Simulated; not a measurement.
# SSc, LDA: a self-consistent calculation at fixed positions

Program: an electronic-structure code (development build), plane waves with its own PAW datasets. The cell is a known structure type with other elements put in, then strained and with its atoms displaced. It was generated, and needn't be a real material.

## Input

Lengths are in Å, energies in eV and positions fractional. Keys for the starting density, mixing and convergence are left out.

```yaml
crystal:
  lattice:
    - [-2.4e-05, 2.677533, 2.663641]
    - [2.675787, -0.001971, 2.665588]
    - [2.680216, 2.683909, -0.0064]
  atoms:
    - { symbol: S, position: [0.512987, 0.497469, 0.53207] }
    - { symbol: Sc, position: [0.003608, 0.956625, 0.012165] }
kpoints:
  mp_grid: { grid: [6, 6, 6], shift: [0.0, 0.0, 0.5] }
magnetization:
  spin_polarized: false
scf:
  occupations: { method: fermi_dirac }
hamiltonian:
  pseudopotentials: { kind: paw }
  xc: lda
basis:
  ecutwfc: 420
```

## Result

- Free energy: -2962.4003 eV per cell, -1481.2002 eV per atom (its zero depends on the PAW datasets)
- Energy extrapolated to zero smearing: -2962.3810 eV per cell
- Valence electrons: 17
- k-points at the start of the run: 108
- Spin: not polarised

Electrons near each atom are the smooth valence density's integral over a sphere (radii in Å: S 1.32, Sc 1.40). The spheres may overlap, only waves up to 11 Å⁻¹ are summed, and the values aren't ionic charges.

| Atom | Electrons |
|---|---|
| S 1 | 5.45 |
| Sc 2 | 9.61 |

Long-wave Fourier components of the smooth valence density, as its integral over the cell times exp(-iG·r), in electrons:

| h k l | d, Å | Re | Im |
|---|---|---|---|
| 0 0 1 | 3.096 | 3.74 | 0.08 |
| 0 1 0 | 3.090 | 3.46 | 1.73 |
| 1 0 0 | 3.087 | 3.70 | 0.09 |
| 1 1 1 | 3.087 | 3.71 | 1.90 |
| 1 0 1 | 2.682 | 7.72 | -1.15 |
| 0 1 1 | 2.678 | 7.66 | 0.74 |
| 1 1 0 | 2.668 | 7.58 | 1.28 |
| 1 1 2 | 1.897 | 4.30 | 0.07 |
| 0 1 -1 | 1.894 | 4.13 | 1.41 |
| 1 -1 0 | 1.893 | 4.20 | -1.15 |
| 1 0 -1 | 1.892 | 4.33 | 0.28 |
| 1 2 1 | 1.889 | 3.96 | 1.45 |
| 2 1 1 | 1.888 | 4.27 | 0.35 |
| 1 0 2 | 1.619 | 2.71 | -0.45 |

This state isn't known to be the ground state.
